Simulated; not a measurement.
# S12Tl8Ga4, a composed functional: a self-consistent calculation at fixed positions

Program: an electronic-structure code (development build), plane waves with its own PAW datasets. The cell is a crystal's, with a point defect. It was generated, and needn't be a real material.

## Input

Lengths are in Å, energies in eV and positions fractional. Keys for the starting density, mixing and convergence are left out.

```yaml
crystal:
  lattice:
    - [-0.043407, 7.70121, 0.025865]
    - [11.285373, -1.990506, -0.2754]
    - [0.680924, -0.02778, -7.113254]
  atoms:
    - { symbol: S, position: [0.042849, 0.185472, 0.941633] }
    - { symbol: S, position: [0.545174, 0.179851, 0.980097] }
    - { symbol: S, position: [0.466349, 0.835019, 0.983979] }
    - { symbol: S, position: [0.946624, 0.830499, 0.981297] }
    - { symbol: Tl, position: [0.281749, 0.005547, 0.771827] }
    - { symbol: Tl, position: [0.716947, 0.985371, 0.726569] }
    - { symbol: Tl, position: [0.236946, 0.98659, 0.237133] }
    - { symbol: Ga, position: [0.800958, 0.992623, 0.283268] }
    - { symbol: Tl, position: [0.164744, 0.679931, 0.785945] }
    - { symbol: Tl, position: [0.65625, 0.699949, 0.780717] }
    - { symbol: Tl, position: [0.331966, 0.329069, 0.185341] }
    - { symbol: Tl, position: [0.837339, 0.345239, 0.220219] }
    - { symbol: Tl, position: [0.081798, 0.294721, 0.699487] }
    - { symbol: Ga, position: [0.581763, 0.314725, 0.689873] }
    - { symbol: Ga, position: [0.448516, 0.69313, 0.337708] }
    - { symbol: Ga, position: [0.928297, 0.731263, 0.268922] }
    - { symbol: S, position: [0.022042, 0.17011, 0.504556] }
    - { symbol: S, position: [0.555867, 0.179915, 0.468535] }
    - { symbol: S, position: [0.477508, 0.802699, 0.499586] }
    - { symbol: S, position: [0.012047, 0.836628, 0.514465] }
    - { symbol: S, position: [0.377576, 0.425206, 0.701076] }
    - { symbol: S, position: [0.847556, 0.415933, 0.728889] }
    - { symbol: S, position: [0.12614, 0.564978, 0.303635] }
    - { symbol: S, position: [0.658381, 0.564898, 0.290637] }
kpoints:
  mp_grid: { grid: [3, 2, 3], shift: [0.0, 0.5, 0.5] }
magnetization:
  spin_polarized: false
scf:
  occupations: { method: fermi_dirac }
  lower_state_search: "off"
hamiltonian:
  pseudopotentials: { kind: paw }
  xc: { exchange: { rpbe: 0.28, pbe: 0.72 }, correlation: vwn5 }
basis:
  ecutwfc: 420
```

## Result

- Free energy: -118678.8288 eV per cell, -4944.9512 eV per atom (its zero depends on the PAW datasets)
- Energy extrapolated to zero smearing: -118678.5756 eV per cell
- Valence electrons: 228
- k-points at the start of the run: 9
- Spin: not polarised

Electrons near each atom are the smooth valence density's integral over a sphere (radii in Å: S 1.32, Tl 1.40, Ga 1.40). The spheres may overlap, only waves up to 11 Å⁻¹ are summed, and the values aren't ionic charges.

| Atom | Electrons |
|---|---|
| S 1 | 5.73 |
| S 2 | 5.22 |
| S 3 | 5.22 |
| S 4 | 5.34 |
| Tl 5 | 11.19 |
| Tl 6 | 11.21 |
| Tl 7 | 11.18 |
| Ga 8 | 11.52 |
| Tl 9 | 11.17 |
| Tl 10 | 11.23 |
| Tl 11 | 11.14 |
| Tl 12 | 11.14 |
| Tl 13 | 12.13 |
| Ga 14 | 12.38 |
| Ga 15 | 12.62 |
| Ga 16 | 12.09 |
| S 17 | 5.58 |
| S 18 | 5.25 |
| S 19 | 5.90 |
| S 20 | 5.34 |
| S 21 | 5.38 |
| S 22 | 5.37 |
| S 23 | 5.14 |
| S 24 | 5.23 |

Long-wave Fourier components of the smooth valence density, as its integral over the cell times exp(-iG·r), in electrons:

| h k l | d, Å | Re | Im |
|---|---|---|---|
| 0 1 0 | 11.197 | 13.0 | 3.68 |
| 1 0 0 | 7.576 | -0.95 | 3.05 |
| 0 0 1 | 7.095 | -11.5 | 3.43 |
| 1 -1 0 | 6.874 | 5.55 | 0.30 |
| 0 1 1 | 6.344 | 15.9 | -0.10 |
| 1 1 0 | 5.809 | 2.54 | -0.46 |
| 0 1 -1 | 5.695 | -9.33 | -3.29 |
| 0 2 0 | 5.599 | -29.7 | 13.4 |
| 1 0 1 | 5.215 | 5.84 | -15.6 |
| 1 0 -1 | 5.143 | 0.28 | 3.79 |
| 1 -1 -1 | 5.093 | 3.79 | -2.49 |
| 1 -2 0 | 4.947 | 6.91 | -2.94 |
| 1 -1 1 | 4.794 | -3.42 | -16.2 |
| 0 2 1 | 4.674 | -1.98 | -3.24 |

This state isn't known to be the ground state.
